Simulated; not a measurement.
# Hg2W, r2SCAN: a self-consistent calculation at fixed positions

Program: an electronic-structure code (development build), plane waves with its own PAW datasets. The cell is a known structure type with other elements put in, then strained and with its atoms displaced. It was generated, and needn't be a real material.

## Input

Lengths are in Å, energies in eV and positions fractional. Keys for the starting density, mixing and convergence are left out.

```yaml
crystal:
  lattice:
    - [2.28164, 4.345251, -0.022847]
    - [-2.402766, 4.415183, 0.061409]
    - [-0.054122, 0.014301, 3.1715]
  atoms:
    - { symbol: Hg, position: [0.326352, 0.349991, 0.488195] }
    - { symbol: Hg, position: [0.668008, 0.657733, 0.468789] }
    - { symbol: W, position: [0.003083, 0.982263, 0.980121] }
kpoints:
  mp_grid: { grid: [5, 4, 6], shift: [0.5, 0.0, 0.5] }
magnetization:
  spin_polarized: false
scf:
  occupations: { method: fermi_dirac, width: 0.0105 }
  lower_state_search: "off"
hamiltonian:
  pseudopotentials: { kind: paw }
  xc: r2scan
basis:
  ecutwfc: 500
```

## Result

- Free energy: -38048.9531 eV per cell, -12682.9844 eV per atom (its zero depends on the PAW datasets)
- Energy extrapolated to zero smearing: -38048.9521 eV per cell
- Valence electrons: 54
- k-points at the start of the run: 60
- Spin: not polarised

Electrons near each atom are the smooth valence density's integral over a sphere (radii in Å: Hg 1.40, W 1.40). The spheres may overlap, only waves up to 11 Å⁻¹ are summed, and the values aren't ionic charges.

| Atom | Electrons |
|---|---|
| Hg 1 | 18.65 |
| Hg 2 | 18.64 |
| W 3 | 11.90 |

Long-wave Fourier components of the smooth valence density, as its integral over the cell times exp(-iG·r), in electrons:

| h k l | d, Å | Re | Im |
|---|---|---|---|
| 1 1 0 | 4.379 | -4.26 | 1.03 |
| 0 1 0 | 4.178 | -7.84 | 1.53 |
| 1 0 0 | 4.080 | -4.97 | -0.45 |
| 0 0 1 | 3.170 | -18.3 | -2.57 |
| 1 1 1 | 2.578 | 14.3 | 2.38 |
| 0 1 1 | 2.569 | 18.9 | 2.87 |
| 1 1 -1 | 2.558 | 16.6 | -1.71 |
| 1 0 -1 | 2.536 | 14.6 | -1.89 |
| 1 2 0 | 2.509 | 26.5 | 0.53 |
| 0 1 -1 | 2.484 | 16.1 | -1.76 |
| 1 0 1 | 2.472 | 16.3 | 2.24 |
| 2 1 0 | 2.446 | 26.0 | 0.63 |
| 1 -1 0 | 2.340 | 24.3 | 0.14 |
| 2 2 0 | 2.189 | -5.87 | 1.00 |

This state isn't known to be the ground state.
